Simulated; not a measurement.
# O3PbTi, PBE: a self-consistent calculation at fixed positions

Program: an electronic-structure code (development build), plane waves with its own PAW datasets. The cell is strained, with displaced atoms. It was generated, and needn't be a real material.

## Input

Lengths are in Å, energies in eV and positions fractional. Keys for the starting density, mixing and convergence are left out.

```yaml
crystal:
  lattice:
    - [3.7567622, -0.01739295, -0.02472705]
    - [-0.01739295, 3.853633, -0.05734972]
    - [-0.02618956, -0.06074173, 4.12854396]
  atoms:
    - { symbol: O, position: [0.5198485, 0.97322297, 0.60450356] }
    - { symbol: O, position: [0.00081006, 0.49642789, 0.62075579] }
    - { symbol: O, position: [0.48730802, 0.49092267, 0.12919155] }
    - { symbol: Pb, position: [0.99173976, 0.97511041, 0.99142845] }
    - { symbol: Ti, position: [0.47152046, 0.49074965, 0.52130864] }
kpoints:
  mp_grid: { grid: [5, 5, 4], shift: [0.0, 0.5, 0.0] }
magnetization:
  spin_polarized: false
scf:
  occupations: { method: fermi_dirac, width: 0.1054 }
  lower_state_search: "off"
hamiltonian:
  pseudopotentials: { kind: paw }
  xc: pbe
basis:
  ecutwfc: 420
```

## Result

- Free energy: -16111.7265 eV per cell, -3222.3453 eV per atom (its zero depends on the PAW datasets)
- Energy extrapolated to zero smearing: -16111.7265 eV per cell
- Valence electrons: 44
- k-points at the start of the run: 51
- Spin: not polarised

Electrons near each atom are the smooth valence density's integral over a sphere (radii in Å: O 0.95, Pb 1.40, Ti 1.40). The spheres may overlap, only waves up to 11 Å⁻¹ are summed, and the values aren't ionic charges.

| Atom | Electrons |
|---|---|
| O 1 | 5.75 |
| O 2 | 5.78 |
| O 3 | 5.83 |
| Pb 4 | 11.91 |
| Ti 5 | 12.94 |

Long-wave Fourier components of the smooth valence density, as the integral over the cell of the density times exp(-iG·r), in electrons:

| h k l | d, Å | Re | Im |
|---|---|---|---|
| 0 0 1 | 4.127 | -3.48 | 4.63 |
| 0 1 0 | 3.852 | -4.52 | 1.39 |
| 1 0 0 | 3.756 | -4.18 | -0.84 |
| 0 1 -1 | 2.859 | 11.2 | -1.41 |
| 1 0 -1 | 2.796 | 11.3 | -2.00 |
| 0 1 1 | 2.775 | 9.78 | 2.93 |
| 1 0 1 | 2.760 | 10.4 | 3.79 |
| 1 -1 0 | 2.702 | 9.18 | 1.57 |
| 1 1 0 | 2.677 | 8.63 | 3.21 |
| 1 1 -1 | 2.277 | 7.39 | 6.56 |
| 1 -1 1 | 2.273 | 6.78 | -8.26 |
| 1 -1 -1 | 2.249 | 8.10 | 4.07 |
| 1 1 1 | 2.216 | 7.60 | -5.84 |
| 0 0 2 | 2.063 | 10.1 | -10.3 |

This state isn't known to be the ground state.
